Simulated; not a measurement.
# BiBa2Sb2, r2SCAN: a self-consistent calculation at fixed positions

Program: an electronic-structure code (development build), plane waves with its own PAW datasets. The cell is a known structure type with other elements put in, at an estimated volume, with no exact symmetry. It was generated, and needn't be a real material.

## Input

Lengths are in Å, energies in eV and positions fractional. Keys for the starting density, mixing and convergence are left out.

```yaml
crystal:
  lattice:
    - [-2.48286531, 3.92124954, 5.05196867]
    - [4.82817172, 0.02584361, -0.08679999]
    - [2.52423396, 3.82674809, -4.95851567]
  atoms:
    - { symbol: Bi, position: [0.994693, 0.019122, 0.005564] }
    - { symbol: Ba, position: [0.702185, 0.23514, 0.275747] }
    - { symbol: Ba, position: [0.285035, 0.809744, 0.715247] }
    - { symbol: Sb, position: [0.67221, 0.484988, 0.723867] }
    - { symbol: Sb, position: [0.292285, 0.505689, 0.284918] }
kpoints:
  mp_grid: { grid: [3, 4, 3], shift: [0.5, 0.5, 0.0] }
magnetization:
  spin_polarized: false
scf:
  occupations: { method: fermi_dirac }
  lower_state_search: "off"
hamiltonian:
  pseudopotentials: { kind: paw }
  xc: r2scan
basis:
  ecutwfc: 500
```

## Result

- Free energy: -37343.0226 eV per cell, -7468.6045 eV per atom (its zero depends on the PAW datasets)
- Energy extrapolated to zero smearing: -37342.9734 eV per cell
- Valence electrons: 65
- k-points at the start of the run: 18
- Spin: not polarised

Electrons near each atom are the smooth valence density's integral over a sphere (radii in Å: Bi 1.40, Ba 1.40, Sb 1.40). The spheres may overlap, only waves up to 11 Å⁻¹ are summed, and the values aren't ionic charges.

| Atom | Electrons |
|---|---|
| Bi 1 | 12.80 |
| Ba 2 | 7.36 |
| Ba 3 | 7.36 |
| Sb 4 | 13.13 |
| Sb 5 | 13.12 |

Long-wave Fourier components of the smooth valence density, as its integral over the cell times exp(-iG·r), in electrons:

| h k l | d, Å | Re | Im |
|---|---|---|---|
| 1 0 0 | 6.178 | -0.72 | -0.80 |
| 0 0 1 | 6.033 | 4.88 | -0.36 |
| 1 0 -1 | 4.958 | 23.6 | 3.96 |
| 1 -1 -1 | 4.402 | -9.62 | -0.10 |
| 0 1 0 | 4.279 | -9.46 | -2.31 |
| 0 1 1 | 4.117 | 5.46 | -0.40 |
| 1 -1 0 | 4.075 | 6.74 | 0.24 |
| 1 0 1 | 3.873 | 1.80 | -0.87 |
| 2 -1 -1 | 3.218 | 23.8 | 5.13 |
| 1 -1 -2 | 3.196 | 16.4 | 2.89 |
| 1 1 0 | 3.140 | 22.5 | -0.23 |
| 2 0 0 | 3.089 | -11.1 | -2.91 |
| 0 1 -1 | 3.083 | 16.7 | -1.64 |
| 2 0 -1 | 3.067 | 3.26 | -1.31 |

This state isn't known to be the ground state.
